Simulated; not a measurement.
# Os2P4, a composed functional: a self-consistent calculation at fixed positions

Program: an electronic-structure code (development build), plane waves with its own PAW datasets. The cell is strained, with displaced atoms. It was generated, and needn't be a real material. It carries a charge of -1 e.

## Input

Lengths are in Å, energies in eV and positions fractional. Keys for the starting density, mixing and convergence are left out.

```yaml
crystal:
  lattice:
    - [5.195621, 0.141826, -0.066502]
    - [0.163846, 6.099795, 0.21746]
    - [-0.037985, 0.107517, 2.890791]
  atoms:
    - { symbol: Os, position: [0.997828, 0.99475, 0.991714] }
    - { symbol: Os, position: [0.522556, 0.504842, 0.477183] }
    - { symbol: P, position: [0.184628, 0.388042, 0.004507] }
    - { symbol: P, position: [0.833932, 0.628779, 0.002886] }
    - { symbol: P, position: [0.663341, 0.129066, 0.508389] }
    - { symbol: P, position: [0.3505, 0.864856, 0.452002] }
kpoints:
  mp_grid: { grid: [4, 3, 6], shift: [0.0, 0.0, 0.0] }
magnetization:
  spin_polarized: false
scf:
  occupations: { method: fermi_dirac }
  lower_state_search: "off"
hamiltonian:
  pseudopotentials: { kind: paw }
  xc:
    exchange: { pbe: { weight: 1.0, kappa: 0.596, mu: 0.1126 } }
    correlation: lda
total_charge: -1
basis:
  ecutwfc: 420
```

## Result

- Free energy: -25596.2152 eV per cell, -4266.0359 eV per atom (its zero depends on the PAW datasets)
- Energy extrapolated to zero smearing: -25596.1670 eV per cell
- Valence electrons: 53
- k-points at the start of the run: 38
- Spin: not polarised

Electrons near each atom are the smooth valence density's integral over a sphere (radii in Å: Os 1.40, P 1.39). The spheres may overlap, only waves up to 11 Å⁻¹ are summed, and the values aren't ionic charges.

| Atom | Electrons |
|---|---|
| Os 1 | 15.33 |
| Os 2 | 15.57 |
| P 3 | 4.94 |
| P 4 | 5.21 |
| P 5 | 5.13 |
| P 6 | 5.08 |

Long-wave Fourier components of the smooth valence density, as the integral over the cell of the density times exp(-iG·r), in electrons:

| h k l | d, Å | Re | Im |
|---|---|---|---|
| 0 1 0 | 6.080 | -0.40 | 1.27 |
| 1 0 0 | 5.188 | -0.57 | 2.03 |
| 1 1 0 | 4.060 | 19.1 | -0.90 |
| 1 -1 0 | 3.843 | 18.7 | -1.13 |
| 0 2 0 | 3.040 | 18.3 | 0.01 |
| 0 0 1 | 2.884 | 0.14 | -1.30 |
| 1 2 0 | 2.689 | 4.86 | 1.91 |
| 0 1 1 | 2.684 | 12.7 | 1.57 |
| 2 0 0 | 2.594 | 12.7 | -1.68 |
| 1 -2 0 | 2.562 | -3.81 | 0.24 |
| 1 0 -1 | 2.552 | 17.7 | -2.76 |
| 0 1 -1 | 2.534 | 11.4 | -1.20 |
| 1 0 1 | 2.490 | 16.5 | 0.50 |
| 2 1 0 | 2.435 | -1.86 | 2.84 |

This state isn't known to be the ground state.
